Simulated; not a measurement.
# Cu2Sc2O4, PBE: a self-consistent calculation at fixed positions

Program: an electronic-structure code (development build), plane waves with its own PAW datasets. The cell matches entry 4000167 of the Crystallography Open Database, at 1.007 times its volume per atom.

## Input

Lengths are in Å, energies in eV and positions fractional. Keys for the starting density, mixing and convergence are left out.

```yaml
crystal:
  lattice:
    - [3.25000811, 0.0, 0.0]
    - [-1.62500405, 2.81459202, 0.0]
    - [0.0, 0.0, 11.45852898]
  atoms:
    - { symbol: Cu, position: [0.3333, 0.6667, 0.25] }
    - { symbol: Cu, position: [0.6666, 0.3333, 0.75] }
    - { symbol: Sc, position: [0.0, 0.0, 0.0] }
    - { symbol: Sc, position: [0.0, 0.0, 0.5] }
    - { symbol: O, position: [0.3333, 0.6667, 0.08994] }
    - { symbol: O, position: [0.6666, 0.3333, 0.58994] }
    - { symbol: O, position: [0.3333, 0.6667, 0.41006] }
    - { symbol: O, position: [0.6667, 0.3334, 0.91006] }
kpoints:
  mp_grid: { grid: [6, 6, 2], shift: [0.0, 0.0, 0.0] }
magnetization:
  spin_polarized: false
scf:
  occupations: { method: fermi_dirac }
hamiltonian:
  pseudopotentials: { kind: paw }
  xc: pbe
basis:
  ecutwfc: 420
```

## Result

- Free energy: -19800.7664 eV per cell, -2475.0958 eV per atom (its zero depends on the PAW datasets)
- Energy extrapolated to zero smearing: -19800.7664 eV per cell
- Valence electrons: 84
- k-points at the start of the run: 40
- Spin: not polarised

Electrons near each atom are the smooth valence density's integral over a sphere (radii in Å: Cu 1.40, Sc 1.40, O 0.95). The spheres may overlap, only waves up to 11 Å⁻¹ are summed, and the values aren't ionic charges.

| Atom | Electrons |
|---|---|
| Cu 1 | 18.96 |
| Cu 2 | 18.96 |
| Sc 3 | 9.87 |
| Sc 4 | 9.87 |
| O 5 | 5.76 |
| O 6 | 5.76 |
| O 7 | 5.76 |
| O 8 | 5.76 |

Long-wave Fourier components of the smooth valence density, as its integral over the cell times exp(-iG·r), in electrons:

| h k l | d, Å | Re | Im |
|---|---|---|---|
| 0 0 2 | 5.729 | -7.23 | 0.00 |
| 0 0 4 | 2.865 | 29.6 | 0.00 |
| 0 1 0 | 2.815 | -10.9 | 0.00 |
| 1 0 0 | 2.815 | -10.9 | -0.01 |
| 1 -1 0 | 2.815 | -10.9 | -0.01 |
| 0 1 1 | 2.733 | 31.9 | 0.00 |
| 0 1 -1 | 2.733 | -31.9 | 0.00 |
| 1 0 1 | 2.733 | -31.9 | -0.01 |
| 1 0 -1 | 2.733 | 31.9 | 0.01 |
| 1 -1 1 | 2.733 | 31.9 | 0.01 |
| 1 -1 -1 | 2.733 | -31.9 | -0.01 |
| 0 1 2 | 2.526 | 20.7 | 0.00 |
| 0 1 -2 | 2.526 | 20.7 | 0.00 |
| 1 0 2 | 2.526 | 20.7 | 0.01 |

This state isn't known to be the ground state.
